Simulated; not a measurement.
# Bi2Au4, r2SCAN: a self-consistent calculation at fixed positions

Program: an electronic-structure code (development build), plane waves with its own PAW datasets. The cell is strained, with displaced atoms. It was generated, and needn't be a real material.

## Input

Lengths are in Å, energies in eV and positions fractional. Keys for the starting density, mixing and convergence are left out.

```yaml
crystal:
  lattice:
    - [-0.062913, 4.036296, 4.07032]
    - [4.018119, -0.01437, 4.021778]
    - [3.947537, 3.917171, 0.056212]
  atoms:
    - { symbol: Bi, position: [0.029465, 0.960082, 0.960177] }
    - { symbol: Bi, position: [0.298901, 0.244015, 0.218214] }
    - { symbol: Au, position: [0.637513, 0.593537, 0.629989] }
    - { symbol: Au, position: [0.1379, 0.648603, 0.614463] }
    - { symbol: Au, position: [0.625575, 0.637664, 0.128117] }
    - { symbol: Au, position: [0.642739, 0.12636, 0.587452] }
kpoints:
  mp_grid: { grid: [4, 4, 4], shift: [0.5, 0.5, 0.0] }
magnetization:
  spin_polarized: false
scf:
  occupations: { method: methfessel_paxton, width: 0.0482 }
  lower_state_search: "off"
hamiltonian:
  pseudopotentials: { kind: paw }
  xc: r2scan
basis:
  ecutwfc: 500
```

## Result

- Free energy: -77475.7506 eV per cell, -12912.6251 eV per atom (its zero depends on the PAW datasets)
- Energy extrapolated to zero smearing: -77475.7507 eV per cell
- Valence electrons: 106
- k-points at the start of the run: 32
- Spin: not polarised

Electrons near each atom are the smooth valence density's integral over a sphere (radii in Å: Bi 1.40, Au 1.40). The spheres may overlap, only waves up to 11 Å⁻¹ are summed, and the values aren't ionic charges.

| Atom | Electrons |
|---|---|
| Bi 1 | 12.72 |
| Bi 2 | 12.71 |
| Au 3 | 17.90 |
| Au 4 | 17.89 |
| Au 5 | 17.91 |
| Au 6 | 17.88 |

Long-wave Fourier components of the smooth valence density, as its integral over the cell times exp(-iG·r), in electrons:

| h k l | d, Å | Re | Im |
|---|---|---|---|
| 1 0 0 | 4.714 | -13.0 | 10.3 |
| 0 1 0 | 4.638 | -9.97 | 13.3 |
| 1 1 1 | 4.616 | -12.8 | -4.46 |
| 0 0 1 | 4.530 | -11.6 | 10.1 |
| 1 1 0 | 4.017 | 5.85 | 3.02 |
| 0 1 1 | 4.013 | -1.59 | 2.29 |
| 1 0 1 | 3.981 | 0.79 | 1.92 |
| 1 -1 0 | 2.875 | 13.4 | -7.52 |
| 2 1 1 | 2.865 | 14.6 | -0.29 |
| 1 2 1 | 2.842 | 13.4 | -6.12 |
| 1 0 -1 | 2.835 | 12.6 | -9.53 |
| 0 1 -1 | 2.791 | 14.2 | 2.32 |
| 1 1 2 | 2.780 | 12.6 | 8.21 |
| 1 -1 -1 | 2.445 | 21.0 | 14.6 |

This state isn't known to be the ground state.
